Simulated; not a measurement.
# Na4Bi4, PBE: a self-consistent calculation at fixed positions

Program: an electronic-structure code (development build), plane waves with its own PAW datasets. The cell is a known structure type with other elements put in, at an estimated volume. It was generated, and needn't be a real material.

## Input

Lengths are in Å, energies in eV and positions fractional. Keys for the starting density, mixing and convergence are left out.

```yaml
crystal:
  lattice:
    - [3.745179, 5.620373, 0.0]
    - [3.745179, -5.620373, 0.0]
    - [0.0, 0.0, -5.427645]
  atoms:
    - { symbol: Na, position: [0.368, 0.632, 0.75] }
    - { symbol: Na, position: [0.632, 0.368, 0.25] }
    - { symbol: Bi, position: [0.3, 0.124, 0.75] }
    - { symbol: Bi, position: [0.7, 0.876, 0.25] }
    - { symbol: Bi, position: [0.124, 0.3, 0.25] }
    - { symbol: Bi, position: [0.876, 0.7, 0.75] }
    - { symbol: Na, position: [0.814, 0.186, 0.75] }
    - { symbol: Na, position: [0.186, 0.814, 0.25] }
kpoints:
  mp_grid: { grid: [3, 3, 4], shift: [0.0, 0.0, 0.0] }
magnetization:
  spin_polarized: false
scf:
  occupations: { method: fermi_dirac }
  lower_state_search: "off"
hamiltonian:
  pseudopotentials: { kind: paw }
  xc: pbe
basis:
  ecutwfc: 420
```

## Result

- Free energy: -55533.8513 eV per cell, -6941.7314 eV per atom (its zero depends on the PAW datasets)
- Energy extrapolated to zero smearing: -55533.8039 eV per cell
- Valence electrons: 96
- k-points at the start of the run: 12
- Spin: not polarised

Electrons near each atom are the smooth valence density's integral over a sphere (radii in Å: Na 1.40, Bi 1.40). The spheres may overlap, only waves up to 11 Å⁻¹ are summed, and the values aren't ionic charges.

| Atom | Electrons |
|---|---|
| Na 1 | 8.26 |
| Na 2 | 8.26 |
| Bi 3 | 12.83 |
| Bi 4 | 12.83 |
| Bi 5 | 12.83 |
| Bi 6 | 12.83 |
| Na 7 | 8.29 |
| Na 8 | 8.29 |

Long-wave Fourier components of the smooth valence density, as its integral over the cell times exp(-iG·r), in electrons:

| h k l | d, Å | Re | Im |
|---|---|---|---|
| 0 1 0 | 6.233 | 5.59 | 0.00 |
| 1 0 0 | 6.233 | 5.59 | 0.00 |
| 1 -1 0 | 5.620 | 9.43 | 0.00 |
| 0 1 1 | 4.093 | -2.43 | 0.00 |
| 0 1 -1 | 4.093 | 2.43 | 0.00 |
| 1 0 1 | 4.093 | 2.43 | 0.00 |
| 1 0 -1 | 4.093 | -2.43 | 0.00 |
| 1 -1 1 | 3.904 | 10.8 | 0.00 |
| 1 -1 -1 | 3.904 | -10.8 | 0.00 |
| 1 1 0 | 3.745 | -5.77 | 0.00 |
| 1 -2 0 | 3.351 | -2.71 | 0.00 |
| 2 -1 0 | 3.351 | -2.71 | 0.00 |
| 0 2 0 | 3.117 | -23.5 | 0.00 |
| 2 0 0 | 3.117 | -23.5 | 0.00 |

This state isn't known to be the ground state.
